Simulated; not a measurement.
# Li4Fe2Si2Se8, r2SCAN: a self-consistent calculation at fixed positions

Program: an electronic-structure code (development build), plane waves with its own PAW datasets. The cell is a known structure type with other elements put in, at an estimated volume. It was generated, and needn't be a real material.

## Input

Lengths are in Å, energies in eV and positions fractional. Keys for the starting density, mixing and convergence are left out.

```yaml
crystal:
  lattice:
    - [7.799201, 0.0, 0.0]
    - [0.0, 6.648475, 0.0]
    - [0.0, 0.0, 6.177262]
  atoms:
    - { symbol: Li, position: [0.24615, 0.33081, 0.00692] }
    - { symbol: Li, position: [0.25385, 0.66919, 0.50692] }
    - { symbol: Li, position: [0.75385, 0.33081, 0.00692] }
    - { symbol: Li, position: [0.74615, 0.66919, 0.50692] }
    - { symbol: Fe, position: [0.5, 0.82806, 0.99801] }
    - { symbol: Fe, position: [0.0, 0.17194, 0.49801] }
    - { symbol: Si, position: [0.0, 0.83175, 0.00943] }
    - { symbol: Si, position: [0.5, 0.16825, 0.50943] }
    - { symbol: Se, position: [0.21837, 0.68523, 0.89528] }
    - { symbol: Se, position: [0.28163, 0.31477, 0.39528] }
    - { symbol: Se, position: [0.78163, 0.68523, 0.89528] }
    - { symbol: Se, position: [0.71837, 0.31477, 0.39528] }
    - { symbol: Se, position: [0.0, 0.12537, 0.92156] }
    - { symbol: Se, position: [0.5, 0.87463, 0.42156] }
    - { symbol: Se, position: [0.5, 0.17326, 0.84733] }
    - { symbol: Se, position: [0.0, 0.82674, 0.34733] }
kpoints:
  mp_grid: { grid: [3, 3, 3], shift: [0.0, 0.0, 0.0] }
magnetization:
  spin_polarized: false
scf:
  occupations: { method: fermi_dirac, width: 0.0624 }
  lower_state_search: "off"
hamiltonian:
  pseudopotentials: { kind: paw }
  xc: r2scan
total_charge: 2
basis:
  ecutwfc: 500
```

## Result

- Free energy: -54913.9631 eV per cell, -3432.1227 eV per atom (its zero depends on the PAW datasets)
- Energy extrapolated to zero smearing: -54913.9087 eV per cell
- Valence electrons: 178
- k-points at the start of the run: 8
- Spin: not polarised

Electrons near each atom are the smooth valence density's integral over a sphere (radii in Å: Li 1.40, Fe 1.40, Si 1.40, Se 1.40). The spheres may overlap, only waves up to 11 Å⁻¹ are summed, and the values aren't ionic charges.

| Atom | Electrons |
|---|---|
| Li 1 | 2.97 |
| Li 2 | 2.97 |
| Li 3 | 2.97 |
| Li 4 | 2.97 |
| Fe 5 | 15.16 |
| Fe 6 | 15.16 |
| Si 7 | 4.80 |
| Si 8 | 4.80 |
| Se 9 | 15.27 |
| Se 10 | 15.27 |
| Se 11 | 15.27 |
| Se 12 | 15.27 |
| Se 13 | 15.30 |
| Se 14 | 15.30 |
| Se 15 | 15.25 |
| Se 16 | 15.25 |

Long-wave Fourier components of the smooth valence density, as its integral over the cell times exp(-iG·r), in electrons:

| h k l | d, Å | Re | Im |
|---|---|---|---|
| 0 1 0 | 6.649 | 23.0 | 0.00 |
| 1 1 0 | 5.060 | 0.00 | -5.51 |
| 1 -1 0 | 5.060 | 0.00 | 5.51 |
| 1 0 1 | 4.842 | -5.66 | -3.41 |
| 1 0 -1 | 4.842 | -5.66 | 3.41 |
| 0 1 1 | 4.525 | -2.00 | 28.0 |
| 0 1 -1 | 4.525 | 2.00 | 28.0 |
| 1 1 1 | 3.914 | -4.65 | -3.80 |
| 1 1 -1 | 3.914 | -4.65 | 3.80 |
| 1 -1 1 | 3.914 | -4.65 | -3.80 |
| 1 -1 -1 | 3.914 | -4.65 | 3.80 |
| 2 0 0 | 3.900 | 24.1 | 0.00 |
| 2 1 0 | 3.364 | 61.0 | 0.00 |
| 2 -1 0 | 3.364 | 61.0 | 0.00 |

This state isn't known to be the ground state.
